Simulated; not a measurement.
# Al2Ge2Na2, r2SCAN: a self-consistent calculation at fixed positions

Program: an electronic-structure code (development build), plane waves with its own PAW datasets. The cell is a known structure type with other elements put in, at an estimated volume. It was generated, and needn't be a real material.

## Input

Lengths are in Å, energies in eV and positions fractional. Keys for the starting density, mixing and convergence are left out.

```yaml
crystal:
  lattice:
    - [4.232533, 0.0, 0.0]
    - [0.0, 4.232533, 0.0]
    - [0.0, 0.0, 7.55305]
  atoms:
    - { symbol: Al, position: [0.75, 0.25, 0.0] }
    - { symbol: Al, position: [0.25, 0.75, 0.0] }
    - { symbol: Ge, position: [0.25, 0.25, 0.223] }
    - { symbol: Ge, position: [0.75, 0.75, 0.777] }
    - { symbol: Na, position: [0.25, 0.25, 0.622] }
    - { symbol: Na, position: [0.75, 0.75, 0.378] }
kpoints:
  mp_grid: { grid: [4, 4, 3], shift: [0.0, 0.0, 0.5] }
magnetization:
  spin_polarized: false
scf:
  occupations: { method: fermi_dirac }
  lower_state_search: "off"
hamiltonian:
  pseudopotentials: { kind: paw }
  xc: r2scan
basis:
  ecutwfc: 500
```

## Result

- Free energy: -12665.0468 eV per cell, -2110.8411 eV per atom (its zero depends on the PAW datasets)
- Energy extrapolated to zero smearing: -12665.0255 eV per cell
- Valence electrons: 52
- k-points at the start of the run: 12
- Spin: not polarised

Electrons near each atom are the smooth valence density's integral over a sphere (radii in Å: Al 1.40, Ge 1.40, Na 1.40). The spheres may overlap, only waves up to 11 Å⁻¹ are summed, and the values aren't ionic charges.

| Atom | Electrons |
|---|---|
| Al 1 | 1.96 |
| Al 2 | 1.96 |
| Ge 3 | 12.95 |
| Ge 4 | 12.95 |
| Na 5 | 8.23 |
| Na 6 | 8.23 |

Long-wave Fourier components of the smooth valence density, as its integral over the cell times exp(-iG·r), in electrons:

| h k l | d, Å | Re | Im |
|---|---|---|---|
| 0 0 1 | 7.553 | -2.98 | 0.00 |
| 0 0 2 | 3.776 | -18.2 | 0.00 |
| 0 1 1 | 3.692 | -11.5 | 0.00 |
| 0 1 -1 | 3.692 | 11.5 | 0.00 |
| 1 0 1 | 3.692 | -11.5 | 0.00 |
| 1 0 -1 | 3.692 | 11.5 | 0.00 |
| 1 1 0 | 2.993 | -31.8 | 0.00 |
| 1 -1 0 | 2.993 | 31.8 | 0.00 |
| 0 1 2 | 2.818 | -19.2 | 0.00 |
| 0 1 -2 | 2.818 | 19.2 | 0.00 |
| 1 0 2 | 2.818 | -19.2 | 0.00 |
| 1 0 -2 | 2.818 | 19.2 | 0.00 |
| 1 1 1 | 2.782 | 6.81 | 0.00 |
| 1 1 -1 | 2.782 | 6.81 | 0.00 |

This state isn't known to be the ground state.
